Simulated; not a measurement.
# O6NiMoSr2, PBE: a self-consistent calculation at fixed positions

Program: an electronic-structure code (development build), plane waves with its own PAW datasets. The cell is strained, with displaced atoms. It was generated, and needn't be a real material.

## Input

Lengths are in Å, energies in eV and positions fractional. Keys for the starting density, mixing and convergence are left out.

```yaml
crystal:
  lattice:
    - [-5.0e-06, 5.469211, 1.6e-05]
    - [5.469216, -5.0e-06, -5.0e-06]
    - [2.734609, 2.734592, -3.890726]
  atoms:
    - { symbol: O, position: [0.280829, 0.245729, 0.485726] }
    - { symbol: O, position: [0.759534, 0.741618, 0.457128] }
    - { symbol: Ni, position: [0.445988, 0.50609, 0.057966] }
    - { symbol: Mo, position: [0.96859, 0.978429, 0.003775] }
    - { symbol: Sr, position: [0.777413, 0.273861, 0.481204] }
    - { symbol: Sr, position: [0.219431, 0.724057, 0.529603] }
    - { symbol: O, position: [0.200565, 0.331155, 0.976537] }
    - { symbol: O, position: [0.267857, 0.781922, 0.968836] }
    - { symbol: O, position: [0.766937, 0.728909, 0.99716] }
    - { symbol: O, position: [0.70018, 0.224238, 0.010858] }
kpoints:
  mp_grid: { grid: [4, 4, 5], shift: [0.5, 0.5, 0.5] }
magnetization:
  spin_polarized: false
scf:
  occupations: { method: fermi_dirac }
  lower_state_search: "off"
hamiltonian:
  pseudopotentials: { kind: paw }
  xc: pbe
basis:
  ecutwfc: 420
```

## Result

- Free energy: -21293.2331 eV per cell, -2129.3233 eV per atom (its zero depends on the PAW datasets)
- Energy extrapolated to zero smearing: -21293.1577 eV per cell
- Valence electrons: 88
- k-points at the start of the run: 40
- Spin: not polarised

Electrons near each atom are the smooth valence density's integral over a sphere (radii in Å: O 0.95, Ni 1.38, Mo 1.40, Sr 1.40). The spheres may overlap, only waves up to 11 Å⁻¹ are summed, and the values aren't ionic charges.

| Atom | Electrons |
|---|---|
| O 1 | 5.80 |
| O 2 | 5.80 |
| Ni 3 | 18.94 |
| Mo 4 | 14.00 |
| Sr 5 | 8.13 |
| Sr 6 | 8.17 |
| O 7 | 5.69 |
| O 8 | 5.78 |
| O 9 | 5.84 |
| O 10 | 5.67 |

Long-wave Fourier components of the smooth valence density, as its integral over the cell times exp(-iG·r), in electrons:

| h k l | d, Å | Re | Im |
|---|---|---|---|
| 1 0 0 | 4.475 | -2.94 | -3.16 |
| 0 1 1 | 4.475 | -5.19 | 7.64 |
| 0 1 0 | 4.474 | -9.06 | 2.39 |
| 1 0 1 | 4.474 | -2.19 | 2.60 |
| 0 0 1 | 3.891 | 21.6 | -5.45 |
| 1 -1 0 | 3.867 | 19.4 | 5.66 |
| 1 1 1 | 3.867 | 21.4 | 4.54 |
| 1 -1 -1 | 2.743 | 15.5 | 13.6 |
| 1 1 0 | 2.743 | 17.5 | 8.34 |
| 1 1 2 | 2.743 | 18.4 | -4.96 |
| 1 -1 1 | 2.743 | 17.8 | 1.12 |
| 0 2 1 | 2.735 | 19.5 | 0.05 |
| 2 0 1 | 2.735 | 19.9 | 1.52 |
| 1 0 -1 | 2.344 | -7.15 | -6.40 |

This state isn't known to be the ground state.
